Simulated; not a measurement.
# Ir2O6Na2, r2SCAN: a self-consistent calculation at fixed positions

Program: an electronic-structure code (development build), plane waves with its own PAW datasets. The cell is a known structure type with other elements put in, at an estimated volume. It was generated, and needn't be a real material.

## Input

Lengths are in Å, energies in eV and positions fractional. Keys for the starting density, mixing and convergence are left out.

```yaml
crystal:
  lattice:
    - [0.0, 3.97791748, 3.97791748]
    - [3.97791748, 0.0, 3.97791748]
    - [3.97791748, 3.97791748, 0.0]
  atoms:
    - { symbol: Ir, position: [0.0, 0.0, 0.0], spin: 1.0 }
    - { symbol: Ir, position: [0.5, 0.5, 0.5], spin: -1.0 }
    - { symbol: O, position: [0.75, 0.25, 0.25] }
    - { symbol: O, position: [0.25, 0.75, 0.75] }
    - { symbol: O, position: [0.25, 0.75, 0.25] }
    - { symbol: O, position: [0.75, 0.25, 0.75] }
    - { symbol: O, position: [0.25, 0.25, 0.75] }
    - { symbol: O, position: [0.75, 0.75, 0.25] }
    - { symbol: Na, position: [0.25, 0.25, 0.25] }
    - { symbol: Na, position: [0.75, 0.75, 0.75] }
kpoints:
  mp_grid: { grid: [4, 4, 4], shift: [0.0, 0.0, 0.0] }
magnetization:
  spin_polarized: true
scf:
  occupations: { method: fermi_dirac }
hamiltonian:
  pseudopotentials: { kind: paw }
  xc: r2scan
basis:
  ecutwfc: 500
```

## Result

- Free energy: -30280.1764 eV per cell, -3028.0176 eV per atom (its zero depends on the PAW datasets)
- Energy extrapolated to zero smearing: -30280.1206 eV per cell
- Valence electrons: 88
- k-points at the start of the run: 8
- Spin: collinear
- Total spin moment of the cell: about -4.1 μB

Electrons near each atom are the smooth valence density's integral over a sphere (radii in Å: Ir 1.40, O 0.95, Na 1.40). The spheres may overlap, only waves up to 11 Å⁻¹ are summed, and the values aren't ionic charges. The spin moments are the program's own, from other spheres that don't overlap.

| Atom | Electrons | Spin moment, μB |
|---|---|---|
| Ir 1 | 16.28 | -0.86 |
| Ir 2 | 16.28 | -0.86 |
| O 3 | 5.69 | -0.28 |
| O 4 | 5.69 | -0.28 |
| O 5 | 5.69 | -0.28 |
| O 6 | 5.69 | -0.28 |
| O 7 | 5.69 | -0.28 |
| O 8 | 5.69 | -0.28 |
| Na 9 | 8.17 | 0.00 |
| Na 10 | 8.17 | 0.00 |

Long-wave Fourier components of the smooth valence density, as the integral over the cell of the density times exp(-iG·r), in electrons:

| h k l | d, Å | Re | Im |
|---|---|---|---|
| 0 1 1 | 3.978 | 19.5 | 0.00 |
| 1 0 1 | 3.978 | 19.5 | 0.00 |
| 1 1 0 | 3.978 | 19.5 | 0.00 |
| 0 1 -1 | 2.813 | 22.4 | 0.00 |
| 1 0 -1 | 2.813 | 22.4 | 0.00 |
| 1 1 2 | 2.813 | 22.4 | 0.00 |
| 1 2 1 | 2.813 | 22.4 | 0.00 |
| 1 -1 0 | 2.813 | 22.4 | 0.00 |
| 2 1 1 | 2.813 | 22.4 | 0.00 |
| 0 0 2 | 2.297 | -18.8 | 0.00 |
| 0 2 0 | 2.297 | -18.8 | 0.00 |
| 2 0 0 | 2.297 | -18.8 | 0.00 |
| 2 2 2 | 2.297 | -18.8 | 0.00 |
| 0 2 2 | 1.989 | 39.7 | 0.00 |

This state isn't known to be the ground state.
